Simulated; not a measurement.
# Zn2O10P2, revPBE: a self-consistent calculation at fixed positions

Program: an electronic-structure code (development build), plane waves with its own PAW datasets. The cell is a known structure type with other elements put in, at an estimated volume. It was generated, and needn't be a real material.

## Input

Lengths are in Å, energies in eV and positions fractional. Keys for the starting density, mixing and convergence are left out.

```yaml
crystal:
  lattice:
    - [6.374144, 0.0, 0.0]
    - [0.0, 6.374144, 0.0]
    - [0.0, 0.0, 4.091763]
  atoms:
    - { symbol: Zn, position: [0.25, 0.25, 0.7818] }
    - { symbol: Zn, position: [0.75, 0.75, 0.2182] }
    - { symbol: O, position: [0.25, 0.25, 0.2058] }
    - { symbol: O, position: [0.75, 0.75, 0.7942] }
    - { symbol: P, position: [0.25, 0.75, 0.5] }
    - { symbol: P, position: [0.75, 0.25, 0.5] }
    - { symbol: O, position: [0.7694, 0.4443, 0.2866] }
    - { symbol: O, position: [0.0557, 0.7694, 0.2866] }
    - { symbol: O, position: [0.7306, 0.0557, 0.2866] }
    - { symbol: O, position: [0.4443, 0.7306, 0.2866] }
    - { symbol: O, position: [0.2306, 0.5557, 0.7134] }
    - { symbol: O, position: [0.9443, 0.2306, 0.7134] }
    - { symbol: O, position: [0.2694, 0.9443, 0.7134] }
    - { symbol: O, position: [0.5557, 0.2694, 0.7134] }
kpoints:
  mp_grid: { grid: [3, 3, 5], shift: [0.5, 0.5, 0.0] }
magnetization:
  spin_polarized: false
scf:
  occupations: { method: fermi_dirac }
  lower_state_search: "off"
hamiltonian:
  pseudopotentials: { kind: paw }
  xc: revpbe
basis:
  ecutwfc: 420
```

## Result

- Free energy: -13835.6461 eV per cell, -988.2604 eV per atom (its zero depends on the PAW datasets)
- Energy extrapolated to zero smearing: -13835.2807 eV per cell
- Valence electrons: 94
- k-points at the start of the run: 9
- Spin: not polarised

Electrons near each atom are the smooth valence density's integral over a sphere (radii in Å: Zn 1.40, O 0.95, P 1.39). The spheres may overlap, only waves up to 11 Å⁻¹ are summed, and the values aren't ionic charges.

| Atom | Electrons |
|---|---|
| Zn 1 | 12.32 |
| Zn 2 | 12.32 |
| O 3 | 5.42 |
| O 4 | 5.42 |
| P 5 | 10.10 |
| P 6 | 10.10 |
| O 7 | 5.82 |
| O 8 | 5.82 |
| O 9 | 5.82 |
| O 10 | 5.82 |
| O 11 | 5.82 |
| O 12 | 5.82 |
| O 13 | 5.82 |
| O 14 | 5.82 |

Long-wave Fourier components of the smooth valence density, as its integral over the cell times exp(-iG·r), in electrons:

| h k l | d, Å | Re | Im |
|---|---|---|---|
| 1 1 0 | 4.507 | -9.99 | 0.00 |
| 1 -1 0 | 4.507 | 9.99 | 0.00 |
| 0 0 1 | 4.092 | -7.83 | 0.00 |
| 0 1 1 | 3.443 | 20.4 | 0.00 |
| 0 1 -1 | 3.443 | -20.4 | 0.00 |
| 1 0 1 | 3.443 | 20.4 | 0.00 |
| 1 0 -1 | 3.443 | -20.4 | 0.00 |
| 0 2 0 | 3.187 | -33.3 | 0.00 |
| 2 0 0 | 3.187 | -33.3 | 0.00 |
| 1 1 1 | 3.030 | -11.6 | 0.00 |
| 1 1 -1 | 3.030 | -11.6 | 0.00 |
| 1 -1 1 | 3.030 | 11.6 | 0.00 |
| 1 -1 -1 | 3.030 | 11.6 | 0.00 |
| 0 2 1 | 2.514 | -2.43 | 0.00 |

This state isn't known to be the ground state.
